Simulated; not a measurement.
# Ru4Sb4Se4, PBE with spin-orbit coupling: a self-consistent calculation at fixed positions

Program: an electronic-structure code (development build), plane waves with its own PAW datasets. The cell is a known structure type with other elements put in, at an estimated volume. It was generated, and needn't be a real material.

## Input

Lengths are in Å, energies in eV and positions fractional. Keys for the starting density, mixing and convergence are left out.

```yaml
crystal:
  lattice:
    - [6.225158, 0.0, 0.0]
    - [0.0, 6.225158, 0.0]
    - [0.0, 0.0, 6.225158]
  atoms:
    - { symbol: Ru, position: [0.9871, 0.9871, 0.9871] }
    - { symbol: Ru, position: [0.5129, 0.0129, 0.4871] }
    - { symbol: Ru, position: [0.4871, 0.5129, 0.0129] }
    - { symbol: Ru, position: [0.0129, 0.4871, 0.5129] }
    - { symbol: Sb, position: [0.6278, 0.6278, 0.6278] }
    - { symbol: Sb, position: [0.8722, 0.3722, 0.1278] }
    - { symbol: Sb, position: [0.1278, 0.8722, 0.3722] }
    - { symbol: Sb, position: [0.3722, 0.1278, 0.8722] }
    - { symbol: Se, position: [0.3784, 0.3784, 0.3784] }
    - { symbol: Se, position: [0.1216, 0.6216, 0.8784] }
    - { symbol: Se, position: [0.8784, 0.1216, 0.6216] }
    - { symbol: Se, position: [0.6216, 0.8784, 0.1216] }
kpoints:
  mp_grid: { grid: [3, 3, 3], shift: [0.5, 0.5, 0.5] }
magnetization:
  noncollinear: true
  spin_orbit: true
scf:
  occupations: { method: fermi_dirac }
hamiltonian:
  pseudopotentials: { kind: paw_fr }
  xc: pbe
basis:
  ecutwfc: 420
```

## Result

- Free energy: -71347.7393 eV per cell, -5945.6449 eV per atom (its zero depends on the PAW datasets)
- Energy extrapolated to zero smearing: -71347.5189 eV per cell
- Valence electrons: 188
- k-points at the start of the run: 4
- Spin: spinor wavefunctions, with every site's spin moment under 0.01 μB

Electrons near each atom are the smooth valence density's integral over a sphere (radii in Å: Ru 1.40, Sb 1.40, Se 1.40). The spheres may overlap, only waves up to 11 Å⁻¹ are summed, and the values aren't ionic charges.

| Atom | Electrons |
|---|---|
| Ru 1 | 15.29 |
| Ru 2 | 15.29 |
| Ru 3 | 15.29 |
| Ru 4 | 15.29 |
| Sb 5 | 13.17 |
| Sb 6 | 13.17 |
| Sb 7 | 13.17 |
| Sb 8 | 13.17 |
| Se 9 | 15.18 |
| Se 10 | 15.18 |
| Se 11 | 15.18 |
| Se 12 | 15.18 |

Long-wave Fourier components of the smooth valence density, as the integral over the cell of the density times exp(-iG·r), in electrons:

| h k l | d, Å | Re | Im |
|---|---|---|---|
| 0 1 1 | 4.402 | 0.00 | 7.41 |
| 0 1 -1 | 4.402 | 0.00 | 7.41 |
| 1 0 1 | 4.402 | 0.00 | 7.41 |
| 1 0 -1 | 4.402 | 0.00 | -7.41 |
| 1 1 0 | 4.402 | 0.00 | 7.41 |
| 1 -1 0 | 4.402 | 0.00 | 7.41 |
| 1 1 1 | 3.594 | 12.6 | 0.90 |
| 1 1 -1 | 3.594 | 12.6 | -0.90 |
| 1 -1 1 | 3.594 | 12.6 | -0.90 |
| 1 -1 -1 | 3.594 | 12.6 | 0.90 |
| 0 0 2 | 3.113 | 40.2 | 0.00 |
| 0 2 0 | 3.113 | 40.2 | 0.00 |
| 2 0 0 | 3.113 | 40.2 | 0.00 |
| 0 1 2 | 2.784 | 0.00 | -1.11 |

This state isn't known to be the ground state.
